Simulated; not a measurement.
# Pr4Sn2Zn10, PBE: a self-consistent calculation at fixed positions

Program: an electronic-structure code (development build), plane waves with its own PAW datasets. The cell is a slab in vacuum. It was generated, and needn't be a real material.

## Input

Lengths are in Å, energies in eV and positions fractional. Keys for the starting density, mixing and convergence are left out.

```yaml
crystal:
  lattice:
    - [9.109039, 0.0, 0.0]
    - [0.068129, 4.419343, 0.0]
    - [0.0, 0.0, 19.005506]
  atoms:
    - { symbol: Pr, position: [0.691223, 0.136383, 0.277658] }
    - { symbol: Pr, position: [0.193396, 0.64857, 0.372202] }
    - { symbol: Pr, position: [0.996583, 0.1299, 0.112304] }
    - { symbol: Pr, position: [0.474084, 0.125696, 0.109322] }
    - { symbol: Sn, position: [0.727308, 0.661746, 0.162029] }
    - { symbol: Sn, position: [0.242995, 0.689809, 0.054999] }
    - { symbol: Zn, position: [0.842866, 0.673569, 0.401537] }
    - { symbol: Zn, position: [0.339445, 0.165925, 0.27614] }
    - { symbol: Zn, position: [0.086946, 0.114135, 0.27307] }
    - { symbol: Zn, position: [0.576143, 0.622581, 0.382096] }
    - { symbol: Zn, position: [0.958367, 0.681841, 0.245679] }
    - { symbol: Zn, position: [0.424532, 0.143784, 0.421193] }
    - { symbol: Zn, position: [0.966865, 0.141346, 0.407852] }
    - { symbol: Zn, position: [0.513824, 0.689454, 0.252828] }
    - { symbol: Zn, position: [0.754831, 0.638623, 0.015862] }
    - { symbol: Zn, position: [0.208258, 0.634942, 0.206475] }
kpoints:
  mp_grid: { grid: [2, 4, 1], shift: [0.5, 0.5, 0.0] }
magnetization:
  spin_polarized: false
scf:
  occupations: { method: fermi_dirac }
  lower_state_search: "off"
hamiltonian:
  pseudopotentials: { kind: paw }
  xc: pbe
basis:
  ecutwfc: 420
```

## Result

- Free energy: -72974.2798 eV per cell, -4560.8925 eV per atom (its zero depends on the PAW datasets)
- Energy extrapolated to zero smearing: -72973.2341 eV per cell
- Valence electrons: 200
- k-points at the start of the run: 4
- Spin: not polarised

Electrons near each atom are the smooth valence density's integral over a sphere (radii in Å: Pr 1.40, Sn 1.40, Zn 1.40). The spheres may overlap, only waves up to 11 Å⁻¹ are summed, and the values aren't ionic charges.

| Atom | Electrons |
|---|---|
| Pr 1 | 10.52 |
| Pr 2 | 10.44 |
| Pr 3 | 10.35 |
| Pr 4 | 10.36 |
| Sn 5 | 12.47 |
| Sn 6 | 12.25 |
| Zn 7 | 11.23 |
| Zn 8 | 11.34 |
| Zn 9 | 11.51 |
| Zn 10 | 11.26 |
| Zn 11 | 11.44 |
| Zn 12 | 11.02 |
| Zn 13 | 11.20 |
| Zn 14 | 11.50 |
| Zn 15 | 10.90 |
| Zn 16 | 11.25 |

Long-wave Fourier components of the smooth valence density, as its integral over the cell times exp(-iG·r), in electrons:

| h k l | d, Å | Re | Im |
|---|---|---|---|
| 0 0 1 | 19.006 | 1.29 | -141 |
| 0 0 2 | 9.503 | -30.9 | 13.5 |
| 1 0 0 | 9.108 | 2.55 | -1.20 |
| 1 0 1 | 8.213 | -4.04 | -1.33 |
| 1 0 -1 | 8.213 | 5.40 | 2.55 |
| 1 0 2 | 6.575 | -2.89 | 7.11 |
| 1 0 -2 | 6.575 | 1.24 | 8.35 |
| 0 0 3 | 6.335 | 19.1 | -22.6 |
| 1 0 3 | 5.201 | 3.77 | -1.64 |
| 1 0 -3 | 5.201 | -6.37 | -2.32 |
| 0 0 4 | 4.751 | -1.36 | 4.08 |
| 2 0 0 | 4.554 | -0.19 | -0.12 |
| 2 0 1 | 4.429 | -29.5 | -14.4 |
| 2 0 -1 | 4.429 | -17.3 | -1.73 |

This state isn't known to be the ground state.
